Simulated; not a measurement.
# Zn2W2O8, a composed functional: a self-consistent calculation at fixed positions

Program: an electronic-structure code (development build), plane waves with its own PAW datasets. The cell is strained, with displaced atoms. It was generated, and needn't be a real material.

## Input

Lengths are in Å, energies in eV and positions fractional. Keys for the starting density, mixing and convergence are left out.

```yaml
crystal:
  lattice:
    - [4.87732686, 0.05435105, -0.05900227]
    - [0.06624819, 5.78559074, -0.05580469]
    - [-0.11846481, -0.04869223, 4.92833666]
  atoms:
    - { symbol: Zn, position: [0.50880378, 0.69532266, 0.24670223] }
    - { symbol: Zn, position: [0.49275755, 0.31967815, 0.77178683] }
    - { symbol: W, position: [0.98659604, 0.19289012, 0.24528567], spin: 1.0 }
    - { symbol: W, position: [0.00807718, 0.82649582, 0.74280663], spin: 1.0 }
    - { symbol: O, position: [0.230494, 0.34699268, 0.39728506] }
    - { symbol: O, position: [0.77817099, 0.35894447, 0.1038473] }
    - { symbol: O, position: [0.76610027, 0.64981648, 0.60554723] }
    - { symbol: O, position: [0.24170345, 0.62540545, 0.88046188] }
    - { symbol: O, position: [0.20021011, 0.88108478, 0.46023542] }
    - { symbol: O, position: [0.80243482, 0.88519418, 0.01557238] }
    - { symbol: O, position: [0.80262875, 0.08793117, 0.51922524] }
    - { symbol: O, position: [0.18903447, 0.11950262, 0.97301687] }
kpoints:
  mp_grid: { grid: [4, 3, 4], shift: [0.5, 0.0, 0.5] }
magnetization:
  spin_polarized: true
scf:
  occupations: { method: fermi_dirac }
hamiltonian:
  pseudopotentials: { kind: paw }
  xc: { exchange: b88, correlation: lyp }
basis:
  ecutwfc: 420
```

## Result

- Free energy: -32027.9628 eV per cell, -2668.9969 eV per atom (its zero depends on the PAW datasets)
- Energy extrapolated to zero smearing: -32027.9628 eV per cell
- Valence electrons: 100
- k-points at the start of the run: 24
- Spin: collinear, with every site's spin moment under 0.01 μB

Electrons near each atom are the smooth valence density's integral over a sphere (radii in Å: Zn 1.40, W 1.40, O 0.95). The spheres may overlap, only waves up to 11 Å⁻¹ are summed, and the values aren't ionic charges.

| Atom | Electrons |
|---|---|
| Zn 1 | 10.98 |
| Zn 2 | 10.97 |
| W 3 | 15.76 |
| W 4 | 14.93 |
| O 5 | 5.94 |
| O 6 | 6.19 |
| O 7 | 5.89 |
| O 8 | 5.85 |
| O 9 | 5.91 |
| O 10 | 5.93 |
| O 11 | 5.90 |
| O 12 | 5.94 |

Long-wave Fourier components of the smooth valence density, as its integral over the cell times exp(-iG·r), in electrons:

| h k l | d, Å | Re | Im |
|---|---|---|---|
| 0 1 0 | 5.784 | 4.36 | 0.19 |
| 0 0 1 | 4.926 | 1.13 | 0.09 |
| 1 0 0 | 4.874 | 10.3 | 0.37 |
| 0 1 -1 | 3.786 | 5.19 | -2.14 |
| 1 1 0 | 3.768 | 16.7 | -0.26 |
| 0 1 1 | 3.715 | -8.29 | -3.27 |
| 1 -1 0 | 3.687 | 18.7 | 2.49 |
| 1 0 -1 | 3.528 | -3.03 | 0.71 |
| 1 0 1 | 3.404 | 0.63 | -0.05 |
| 1 1 -1 | 3.052 | 30.6 | -1.44 |
| 1 -1 -1 | 2.973 | -27.0 | -2.41 |
| 1 1 1 | 2.937 | -28.7 | 0.50 |
| 1 -1 1 | 2.931 | 27.6 | 2.42 |
| 0 2 0 | 2.892 | -21.4 | 2.44 |

This state isn't known to be the ground state.
